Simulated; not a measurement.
# Sn3Ho, a composed functional: a self-consistent calculation at fixed positions

Program: an electronic-structure code (development build), plane waves with its own PAW datasets. The cell is a known structure type with other elements put in, then strained and with its atoms displaced. It was generated, and needn't be a real material.

## Input

Lengths are in Å, energies in eV and positions fractional. Keys for the starting density, mixing and convergence are left out.

```yaml
crystal:
  lattice:
    - [4.680959, 0.006668, -0.003441]
    - [0.006668, 4.68041, 0.005635]
    - [-0.003441, 0.005635, 4.678277]
  atoms:
    - { symbol: Sn, position: [0.970796, 0.510312, 0.464762] }
    - { symbol: Sn, position: [0.516897, 0.996663, 0.499742] }
    - { symbol: Sn, position: [0.499425, 0.55698, 0.036379] }
    - { symbol: Ho, position: [0.975131, 0.972689, 0.953844] }
kpoints:
  mp_grid: { grid: [4, 4, 4], shift: [0.0, 0.0, 0.0] }
magnetization:
  spin_polarized: false
scf:
  occupations: { method: tetrahedron }
  lower_state_search: "off"
hamiltonian:
  pseudopotentials: { kind: paw }
  xc:
    exchange: { pbe: { weight: 1.0, kappa: 0.993, mu: 0.199 } }
    correlation: pbesol
basis:
  ecutwfc: 420
```

## Result

- Free energy: -29365.8229 eV per cell, -7341.4557 eV per atom (its zero depends on the PAW datasets)
- Valence electrons: 63
- k-points at the start of the run: 36
- Spin: not polarised

Electrons near each atom are the smooth valence density's integral over a sphere (radii in Å: Sn 1.40, Ho 1.40). The spheres may overlap, only waves up to 11 Å⁻¹ are summed, and the values aren't ionic charges.

| Atom | Electrons |
|---|---|
| Sn 1 | 12.26 |
| Sn 2 | 12.27 |
| Sn 3 | 12.29 |
| Ho 4 | 19.04 |

Long-wave Fourier components of the smooth valence density, as its integral over the cell times exp(-iG·r), in electrons:

| h k l | d, Å | Re | Im |
|---|---|---|---|
| 1 0 0 | 4.681 | 5.87 | 5.77 |
| 0 1 0 | 4.680 | 6.65 | 7.70 |
| 0 0 1 | 4.678 | 5.47 | 0.05 |
| 1 1 0 | 3.314 | 4.35 | 1.37 |
| 0 1 1 | 3.313 | 5.43 | 12.6 |
| 1 0 -1 | 3.311 | 5.67 | -4.56 |
| 1 0 1 | 3.307 | 5.04 | 3.84 |
| 1 -1 0 | 3.305 | 5.38 | 1.84 |
| 0 1 -1 | 3.305 | 5.20 | -3.18 |
| 1 1 1 | 2.705 | 30.7 | 5.10 |
| 1 1 -1 | 2.704 | 34.6 | -1.83 |
| 1 -1 -1 | 2.703 | 32.9 | -0.44 |
| 1 -1 1 | 2.696 | 33.2 | 6.80 |
| 2 0 0 | 2.341 | 29.0 | 4.45 |

This state isn't known to be the ground state.
